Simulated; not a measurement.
# Mo2Ta2N2, a composed functional: a self-consistent calculation at fixed positions

Program: an electronic-structure code (development build), plane waves with its own PAW datasets. The cell is strained, with displaced atoms. It was generated, and needn't be a real material.

## Input

Lengths are in Å, energies in eV and positions fractional. Keys for the starting density, mixing and convergence are left out.

```yaml
crystal:
  lattice:
    - [3.154239, 0.018886, 0.042884]
    - [0.018886, 3.0561, 0.021267]
    - [0.108568, 0.05384, 7.88991]
  atoms:
    - { symbol: Mo, position: [0.022844, 0.476036, 0.911608] }
    - { symbol: Mo, position: [0.479863, 0.997531, 0.089318] }
    - { symbol: Ta, position: [0.00737, 0.474298, 0.345379] }
    - { symbol: Ta, position: [0.556909, 0.036815, 0.668992] }
    - { symbol: "N", position: [0.992056, 0.488957, 0.639803] }
    - { symbol: "N", position: [0.500436, 0.978861, 0.394215] }
kpoints:
  mp_grid: { grid: [6, 6, 3], shift: [0.5, 0.5, 0.5] }
magnetization:
  spin_polarized: false
scf:
  occupations: { method: fermi_dirac }
  lower_state_search: "off"
hamiltonian:
  pseudopotentials: { kind: paw }
  xc:
    exchange: { pbe: { weight: 1.0, kappa: 1.063, mu: 0.2461 } }
    correlation: pbe
basis:
  ecutwfc: 420
```

## Result

- Free energy: -30685.8040 eV per cell, -5114.3007 eV per atom (its zero depends on the PAW datasets)
- Energy extrapolated to zero smearing: -30685.7765 eV per cell
- Valence electrons: 64
- k-points at the start of the run: 54
- Spin: not polarised

Electrons near each atom are the smooth valence density's integral over a sphere (radii in Å: Mo 1.40, Ta 1.40, N 1.02). The spheres may overlap, only waves up to 11 Å⁻¹ are summed, and the values aren't ionic charges.

| Atom | Electrons |
|---|---|
| Mo 1 | 13.09 |
| Mo 2 | 12.95 |
| Ta 3 | 11.34 |
| Ta 4 | 11.64 |
| N 5 | 5.15 |
| N 6 | 5.03 |

Long-wave Fourier components of the smooth valence density, as its integral over the cell times exp(-iG·r), in electrons:

| h k l | d, Å | Re | Im |
|---|---|---|---|
| 0 0 1 | 7.887 | 2.77 | 1.21 |
| 0 0 2 | 3.944 | 1.23 | 0.59 |
| 1 0 0 | 3.153 | 0.40 | 0.10 |
| 0 1 0 | 3.056 | -0.01 | -3.50 |
| 1 0 1 | 2.956 | -2.49 | -0.82 |
| 1 0 -1 | 2.901 | 2.12 | -4.76 |
| 0 1 1 | 2.862 | 1.59 | -1.69 |
| 0 1 -1 | 2.836 | -1.44 | 2.07 |
| 0 0 3 | 2.629 | 13.3 | -2.73 |
| 1 0 2 | 2.496 | 1.49 | 12.6 |
| 0 1 2 | 2.431 | 0.50 | -13.1 |
| 1 0 -2 | 2.431 | -2.43 | -15.2 |
| 0 1 -2 | 2.400 | 0.31 | 14.1 |
| 1 1 0 | 2.208 | -22.6 | 0.49 |

This state isn't known to be the ground state.
